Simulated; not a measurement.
# KTe2Y, PBE: a self-consistent calculation at fixed positions

Program: an electronic-structure code (development build), plane waves with its own PAW datasets. The cell is a known structure type with other elements put in, then strained and with its atoms displaced. It was generated, and needn't be a real material.

## Input

Lengths are in Å, energies in eV and positions fractional. Keys for the starting density, mixing and convergence are left out.

```yaml
crystal:
  lattice:
    - [2.266475, 3.890899, -0.003344]
    - [-2.262696, 3.888718, 0.020285]
    - [-2.305161, 1.312565, 7.782142]
  atoms:
    - { symbol: K, position: [0.475928, 0.031368, 0.484326] }
    - { symbol: Te, position: [0.301016, 0.456527, 0.793668] }
    - { symbol: Te, position: [0.741409, 0.540272, 0.211742] }
    - { symbol: "Y", position: [0.044686, 0.983466, 0.003735] }
kpoints:
  mp_grid: { grid: [5, 5, 3], shift: [0.5, 0.5, 0.0] }
magnetization:
  spin_polarized: false
scf:
  occupations: { method: fermi_dirac }
  lower_state_search: "off"
hamiltonian:
  pseudopotentials: { kind: paw }
  xc: pbe
basis:
  ecutwfc: 420
```

## Result

- Free energy: -19351.8897 eV per cell, -4837.9724 eV per atom (its zero depends on the PAW datasets)
- Energy extrapolated to zero smearing: -19351.8896 eV per cell
- Valence electrons: 52
- k-points at the start of the run: 38
- Spin: not polarised

Electrons near each atom are the smooth valence density's integral over a sphere (radii in Å: K 1.40, Te 1.40, Y 1.40). The spheres may overlap, only waves up to 11 Å⁻¹ are summed, and the values aren't ionic charges.

| Atom | Electrons |
|---|---|
| K 1 | 7.86 |
| Te 2 | 14.24 |
| Te 3 | 14.27 |
| Y 4 | 8.79 |

Long-wave Fourier components of the smooth valence density, as its integral over the cell times exp(-iG·r), in electrons:

| h k l | d, Å | Re | Im |
|---|---|---|---|
| 0 0 1 | 7.767 | 9.01 | -1.12 |
| 0 0 2 | 3.884 | -7.31 | 1.57 |
| 0 1 1 | 3.865 | 0.66 | 1.15 |
| 1 0 0 | 3.857 | -3.91 | -2.18 |
| 1 1 0 | 3.834 | -1.31 | -0.68 |
| 1 0 -1 | 3.720 | -9.97 | 1.25 |
| 0 1 0 | 3.696 | -9.29 | -0.71 |
| 1 1 1 | 3.694 | -9.46 | 2.09 |
| 0 1 2 | 3.265 | 30.7 | -0.15 |
| 1 0 1 | 3.240 | 28.5 | -3.08 |
| 1 1 -1 | 3.228 | 29.7 | -3.64 |
| 1 0 -2 | 3.008 | -6.03 | -0.41 |
| 1 1 2 | 2.993 | -7.81 | -0.66 |
| 0 1 -1 | 2.980 | -9.00 | 1.87 |

This state isn't known to be the ground state.
